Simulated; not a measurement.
# HgC4F6, r2SCAN: a self-consistent calculation at fixed positions

Program: an electronic-structure code (development build), plane waves with its own PAW datasets. The cell is a slab in vacuum. It was generated, and needn't be a real material.

## Input

Lengths are in Å, energies in eV and positions fractional. Keys for the starting density, mixing and convergence are left out.

```yaml
crystal:
  lattice:
    - [5.096627, 0.0, 0.0]
    - [-2.172658, -6.151991, 0.0]
    - [0.0, 0.0, 21.6876917]
  atoms:
    - { symbol: Hg, position: [0.801695, 0.860816, 0.47434131] }
    - { symbol: C, position: [0.959089, 0.618147, 0.50013747] }
    - { symbol: C, position: [0.659232, 0.100761, 0.43741853] }
    - { symbol: F, position: [0.20025, 0.60228, 0.47198976] }
    - { symbol: F, position: [0.426466, 0.123956, 0.46624804] }
    - { symbol: C, position: [0.847138, 0.480228, 0.54774554] }
    - { symbol: C, position: [0.792047, 0.242033, 0.39192737] }
    - { symbol: F, position: [0.942122, 0.315638, 0.56347451] }
    - { symbol: F, position: [0.180717, 0.021731, 0.60807263] }
    - { symbol: F, position: [0.603498, 0.47484, 0.57563521] }
    - { symbol: F, position: [0.53156, 0.854538, 0.59782735] }
kpoints:
  mp_grid: { grid: [4, 3, 1], shift: [0.0, 0.0, 0.0] }
magnetization:
  spin_polarized: false
scf:
  occupations: { method: fermi_dirac }
  lower_state_search: "off"
hamiltonian:
  pseudopotentials: { kind: paw }
  xc: r2scan
efield:
  axis: 3
  dipole_correction: true
basis:
  ecutwfc: 500
```

## Result

- Free energy: -19674.6282 eV per cell, -1788.6026 eV per atom (its zero depends on the PAW datasets)
- Energy extrapolated to zero smearing: -19674.4698 eV per cell
- Valence electrons: 78
- k-points at the start of the run: 7
- Spin: not polarised

Electrons near each atom are the smooth valence density's integral over a sphere (radii in Å: Hg 1.40, C 1.06, F 0.96). The spheres may overlap, only waves up to 11 Å⁻¹ are summed, and the values aren't ionic charges.

| Atom | Electrons |
|---|---|
| Hg 1 | 18.68 |
| C 2 | 4.47 |
| C 3 | 4.53 |
| F 4 | 6.77 |
| F 5 | 6.78 |
| C 6 | 5.00 |
| C 7 | 3.65 |
| F 8 | 6.79 |
| F 9 | 6.38 |
| F 10 | 6.77 |
| F 11 | 6.41 |

Long-wave Fourier components of the smooth valence density, as its integral over the cell times exp(-iG·r), in electrons:

| h k l | d, Å | Re | Im |
|---|---|---|---|
| 0 0 1 | 21.688 | -71.2 | 5.70 |
| 0 0 2 | 10.844 | 53.5 | -8.28 |
| 0 0 3 | 7.229 | -31.0 | 5.82 |
| 0 1 0 | 6.152 | 9.42 | 6.49 |
| 0 1 1 | 5.918 | -8.46 | -8.39 |
| 0 1 -1 | 5.918 | -7.11 | -5.74 |
| 0 0 4 | 5.422 | 10.8 | 1.57 |
| 0 1 2 | 5.351 | 3.60 | 12.5 |
| 0 1 -2 | 5.351 | 3.92 | 4.43 |
| 1 0 0 | 4.806 | 2.68 | 16.9 |
| 1 0 1 | 4.692 | 0.22 | -17.6 |
| 1 0 -1 | 4.692 | -6.51 | -14.8 |
| 0 1 3 | 4.685 | 3.58 | -18.6 |
| 0 1 -3 | 4.685 | -2.58 | -1.44 |

This state isn't known to be the ground state.
